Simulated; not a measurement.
# Cu2Na2Te2, a composed functional: a self-consistent calculation at fixed positions

Program: an electronic-structure code (development build), plane waves with its own PAW datasets. The cell matches entry 7221371 of the Crystallography Open Database, at 0.992 times its volume per atom.

## Input

Lengths are in Å, energies in eV and positions fractional. Keys for the starting density, mixing and convergence are left out.

```yaml
crystal:
  lattice:
    - [4.368779, 0.0, 0.0]
    - [0.0, 4.368779, 0.0]
    - [0.0, 0.0, 7.091785]
  atoms:
    - { symbol: Cu, position: [0.75, 0.25, 0.5], spin: 1.0 }
    - { symbol: Cu, position: [0.25, 0.75, 0.5], spin: 1.0 }
    - { symbol: Na, position: [0.25, 0.25, 0.166], spin: 0.0 }
    - { symbol: Na, position: [0.75, 0.75, 0.834], spin: 0.0 }
    - { symbol: Te, position: [0.25, 0.25, 0.723], spin: 0.0 }
    - { symbol: Te, position: [0.75, 0.75, 0.277], spin: 0.0 }
kpoints:
  mp_grid: { grid: [3, 3, 2], shift: [0, 0, 0] }
magnetization:
  spin_polarized: true
scf:
  occupations: { method: gaussian, width: 0.035 }
hamiltonian:
  pseudopotentials: { kind: paw }
  xc: { exchange: pbe, correlation: pbe, exx: { coeff: 0.131 } }
basis:
  ecutwfc: 420
```

## Result

The hybrid ran on the mesh above. Its free energy and density were then corrected to a 4×4×3 mesh, by adding the change that a PBE run showed between the two meshes.

- Free energy: -30189.4181 eV per cell, -5031.5697 eV per atom (its zero depends on the PAW datasets)
- Valence electrons: 88
- k-points at the start of the run: 6
- Spin: collinear, with every site's spin moment under 0.01 μB

Electrons near each atom are the smooth valence density's integral over a sphere (radii in Å: Cu 1.40, Na 1.40, Te 1.40). The spheres may overlap, only waves up to 11 Å⁻¹ are summed, and the values aren't ionic charges.

| Atom | Electrons |
|---|---|
| Cu 1 | 18.47 |
| Cu 2 | 18.47 |
| Na 3 | 8.27 |
| Na 4 | 8.27 |
| Te 5 | 14.24 |
| Te 6 | 14.24 |

Long-wave Fourier components of the smooth valence density, as its integral over the cell times exp(-iG·r), in electrons:

| h k l | d, Å | Re | Im |
|---|---|---|---|
| 0 0 1 | 7.092 | -32.5 | 0.00 |
| 0 1 1 | 3.720 | 9.51 | 0.00 |
| 0 1 -1 | 3.720 | -9.51 | 0.00 |
| 1 0 1 | 3.720 | 9.51 | 0.00 |
| 1 0 -1 | 3.720 | -9.51 | 0.00 |
| 0 0 2 | 3.546 | 3.85 | 0.00 |
| 1 1 0 | 3.089 | -3.14 | 0.00 |
| 1 -1 0 | 3.089 | 3.14 | 0.00 |
| 1 1 1 | 2.832 | -32.0 | 0.00 |
| 1 1 -1 | 2.832 | -32.0 | 0.00 |
| 1 -1 1 | 2.832 | 32.0 | 0.00 |
| 1 -1 -1 | 2.832 | 32.0 | 0.00 |
| 0 1 2 | 2.753 | -16.8 | 0.00 |
| 0 1 -2 | 2.753 | 16.8 | 0.00 |

This state isn't known to be the ground state.
